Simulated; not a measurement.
# Cl6Sr2Ti, PBE: a self-consistent calculation at fixed positions

Program: an electronic-structure code (development build), plane waves with its own PAW datasets. The cell is a known structure type with other elements put in, then strained and with its atoms displaced. It was generated, and needn't be a real material.

## Input

Lengths are in Å, energies in eV and positions fractional. Keys for the starting density, mixing and convergence are left out.

```yaml
crystal:
  lattice:
    - [0.042556, 4.86414, 4.824216]
    - [4.958759, -0.107436, 4.974208]
    - [4.903389, 4.958761, -0.052066]
  atoms:
    - { symbol: Cl, position: [0.764595, 0.23877, 0.247702] }
    - { symbol: Cl, position: [0.238528, 0.757148, 0.243486] }
    - { symbol: Cl, position: [0.238949, 0.762736, 0.759791] }
    - { symbol: Cl, position: [0.755438, 0.243205, 0.75816] }
    - { symbol: Cl, position: [0.237028, 0.240377, 0.763985] }
    - { symbol: Cl, position: [0.762402, 0.764154, 0.242013] }
    - { symbol: Sr, position: [0.245413, 0.248987, 0.251578] }
    - { symbol: Sr, position: [0.749667, 0.748466, 0.743733] }
    - { symbol: Ti, position: [0.003495, 0.994902, 0.004397] }
kpoints:
  mp_grid: { grid: [3, 3, 3], shift: [0.5, 0.5, 0.0] }
magnetization:
  spin_polarized: false
scf:
  occupations: { method: fermi_dirac }
  lower_state_search: "off"
hamiltonian:
  pseudopotentials: { kind: paw }
  xc: pbe
basis:
  ecutwfc: 420
```

## Result

- Free energy: -16081.6075 eV per cell, -1786.8453 eV per atom (its zero depends on the PAW datasets)
- Energy extrapolated to zero smearing: -16081.4501 eV per cell
- Valence electrons: 74
- k-points at the start of the run: 14
- Spin: not polarised

Electrons near each atom are the smooth valence density's integral over a sphere (radii in Å: Cl 1.28, Sr 1.40, Ti 1.40). The spheres may overlap, only waves up to 11 Å⁻¹ are summed, and the values aren't ionic charges.

| Atom | Electrons |
|---|---|
| Cl 1 | 6.25 |
| Cl 2 | 6.26 |
| Cl 3 | 6.27 |
| Cl 4 | 6.24 |
| Cl 5 | 6.26 |
| Cl 6 | 6.27 |
| Sr 7 | 7.85 |
| Sr 8 | 7.85 |
| Ti 9 | 11.27 |

Long-wave Fourier components of the smooth valence density, as its integral over the cell times exp(-iG·r), in electrons:

| h k l | d, Å | Re | Im |
|---|---|---|---|
| 0 1 0 | 5.816 | 12.4 | 0.29 |
| 0 0 1 | 5.729 | 11.5 | -0.30 |
| 1 1 1 | 5.651 | 12.3 | -0.21 |
| 1 0 0 | 5.585 | 12.7 | -0.20 |
| 1 0 1 | 4.962 | 7.02 | -1.64 |
| 1 1 0 | 4.921 | 7.13 | -0.08 |
| 0 1 1 | 4.909 | 7.07 | -0.41 |
| 0 1 -1 | 3.568 | 10.6 | 0.51 |
| 1 2 1 | 3.511 | 10.5 | 1.50 |
| 1 -1 0 | 3.493 | 10.4 | -0.34 |
| 1 1 2 | 3.486 | 10.3 | 0.26 |
| 1 0 -1 | 3.442 | 10.3 | -0.02 |
| 2 1 1 | 3.425 | 10.3 | -0.19 |
| 1 -1 1 | 3.028 | 7.54 | -0.66 |

This state isn't known to be the ground state.
